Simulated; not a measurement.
# B4Ir4Eu2, PBE: a self-consistent calculation at fixed positions

Program: an electronic-structure code (development build), plane waves with its own PAW datasets. The cell is strained, with displaced atoms. It was generated, and needn't be a real material.

## Input

Lengths are in Å, energies in eV and positions fractional. Keys for the starting density, mixing and convergence are left out.

```yaml
crystal:
  lattice:
    - [-0.111414, 4.776837, 3.109948]
    - [0.095681, -4.744084, 3.059065]
    - [5.384097, -0.134653, -3.098467]
  atoms:
    - { symbol: B, position: [0.697346, 0.820213, 0.254104] }
    - { symbol: B, position: [0.052702, 0.429635, 0.250706] }
    - { symbol: B, position: [0.277641, 0.190258, 0.736396] }
    - { symbol: B, position: [0.954131, 0.572109, 0.755801] }
    - { symbol: Ir, position: [0.744233, 0.500839, 0.976954] }
    - { symbol: Ir, position: [0.016637, 0.756694, 0.513142] }
    - { symbol: Ir, position: [0.250239, 0.504664, 0.002029] }
    - { symbol: Ir, position: [0.991206, 0.240145, 0.492211] }
    - { symbol: Eu, position: [0.37727, 0.129824, 0.260845] }
    - { symbol: Eu, position: [0.602065, 0.85653, 0.736127] }
kpoints:
  mp_grid: { grid: [4, 4, 4], shift: [0.5, 0.0, 0.5] }
magnetization:
  spin_polarized: false
scf:
  occupations: { method: fermi_dirac }
  lower_state_search: "off"
hamiltonian:
  pseudopotentials: { kind: paw }
  xc: pbe
basis:
  ecutwfc: 420
```

## Result

- Free energy: -65891.1860 eV per cell, -6589.1186 eV per atom (its zero depends on the PAW datasets)
- Energy extrapolated to zero smearing: -65890.3123 eV per cell
- Valence electrons: 114
- k-points at the start of the run: 32
- Spin: not polarised

Electrons near each atom are the smooth valence density's integral over a sphere (radii in Å: B 1.15, Ir 1.40, Eu 1.40). The spheres may overlap, only waves up to 11 Å⁻¹ are summed, and the values aren't ionic charges.

| Atom | Electrons |
|---|---|
| B 1 | 2.98 |
| B 2 | 2.93 |
| B 3 | 3.17 |
| B 4 | 3.12 |
| Ir 5 | 16.15 |
| Ir 6 | 16.31 |
| Ir 7 | 16.25 |
| Ir 8 | 16.44 |
| Eu 9 | 14.70 |
| Eu 10 | 14.73 |

Long-wave Fourier components of the smooth valence density, as its integral over the cell times exp(-iG·r), in electrons:

| h k l | d, Å | Re | Im |
|---|---|---|---|
| 0 0 1 | 5.372 | -2.40 | 2.35 |
| 1 -1 0 | 4.757 | -0.47 | 0.44 |
| 1 0 -1 | 4.733 | -9.83 | 0.97 |
| 0 1 0 | 4.681 | -10.8 | 1.19 |
| 1 0 0 | 4.631 | 9.65 | -2.13 |
| 0 1 -1 | 4.610 | -10.4 | 3.14 |
| 1 -1 -1 | 3.641 | 14.8 | 0.16 |
| 1 -1 1 | 3.487 | -13.2 | -0.41 |
| 1 1 -1 | 3.084 | -3.76 | -0.08 |
| 1 0 -2 | 2.989 | 33.5 | 0.39 |
| 0 1 1 | 2.968 | -36.1 | -1.71 |
| 0 1 -2 | 2.914 | -33.1 | 2.62 |
| 1 0 1 | 2.912 | -30.2 | 0.15 |
| 2 -1 -1 | 2.767 | 2.96 | -1.42 |

This state isn't known to be the ground state.
